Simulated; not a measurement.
# Bi2O6K2, r2SCAN: a self-consistent calculation at fixed positions

Program: an electronic-structure code (development build), plane waves with its own PAW datasets. The cell is a known structure type with other elements put in, at an estimated volume. It was generated, and needn't be a real material.

## Input

Lengths are in Å, energies in eV and positions fractional. Keys for the starting density, mixing and convergence are left out.

```yaml
crystal:
  lattice:
    - [3.000971, 5.197828, 0.0]
    - [-3.000971, 5.197828, 0.0]
    - [0.0, -3.465218, 5.745864]
  atoms:
    - { symbol: Bi, position: [0.3428, 0.3428, 0.0284] }
    - { symbol: Bi, position: [0.6572, 0.6572, 0.9716] }
    - { symbol: O, position: [0.5368, 0.943, 0.7767] }
    - { symbol: O, position: [0.2969, 0.5368, 0.7767] }
    - { symbol: O, position: [0.943, 0.2969, 0.7767] }
    - { symbol: O, position: [0.4632, 0.057, 0.2233] }
    - { symbol: O, position: [0.7031, 0.4632, 0.2233] }
    - { symbol: O, position: [0.057, 0.7031, 0.2233] }
    - { symbol: K, position: [0.1446, 0.1446, 0.4338] }
    - { symbol: K, position: [0.8554, 0.8554, 0.5662] }
kpoints:
  mp_grid: { grid: [4, 4, 3], shift: [0.5, 0.5, 0.0] }
magnetization:
  spin_polarized: false
scf:
  occupations: { method: fermi_dirac }
  lower_state_search: "off"
hamiltonian:
  pseudopotentials: { kind: paw }
  xc: r2scan
basis:
  ecutwfc: 500
```

## Result

- Free energy: -31314.0555 eV per cell, -3131.4056 eV per atom (its zero depends on the PAW datasets)
- Energy extrapolated to zero smearing: -31314.0539 eV per cell
- Valence electrons: 84
- k-points at the start of the run: 24
- Spin: not polarised

Electrons near each atom are the smooth valence density's integral over a sphere (radii in Å: Bi 1.40, O 0.95, K 1.40). The spheres may overlap, only waves up to 11 Å⁻¹ are summed, and the values aren't ionic charges.

| Atom | Electrons |
|---|---|
| Bi 1 | 12.62 |
| Bi 2 | 12.62 |
| O 3 | 5.54 |
| O 4 | 5.54 |
| O 5 | 5.54 |
| O 6 | 5.54 |
| O 7 | 5.54 |
| O 8 | 5.54 |
| K 9 | 7.91 |
| K 10 | 7.91 |

Long-wave Fourier components of the smooth valence density, as the integral over the cell of the density times exp(-iG·r), in electrons:

| h k l | d, Å | Re | Im |
|---|---|---|---|
| 0 0 1 | 5.746 | 15.7 | 0.00 |
| 1 0 0 | 4.976 | -7.29 | 0.00 |
| 0 1 0 | 4.976 | -7.29 | 0.00 |
| 1 1 -1 | 4.976 | -7.29 | 0.00 |
| 0 1 -1 | 4.451 | -16.1 | 0.00 |
| 1 0 -1 | 4.451 | -16.1 | 0.00 |
| 1 1 0 | 4.451 | -16.1 | 0.00 |
| 1 0 1 | 3.317 | -18.4 | 0.00 |
| 0 1 1 | 3.317 | -18.4 | 0.00 |
| 1 1 -2 | 3.317 | -18.4 | 0.00 |
| 1 -1 0 | 3.001 | 13.3 | 0.00 |
| 2 1 -1 | 3.001 | 13.3 | 0.00 |
| 1 2 -1 | 3.001 | 13.3 | 0.00 |
| 0 1 -2 | 2.873 | -3.38 | 0.00 |

This state isn't known to be the ground state.
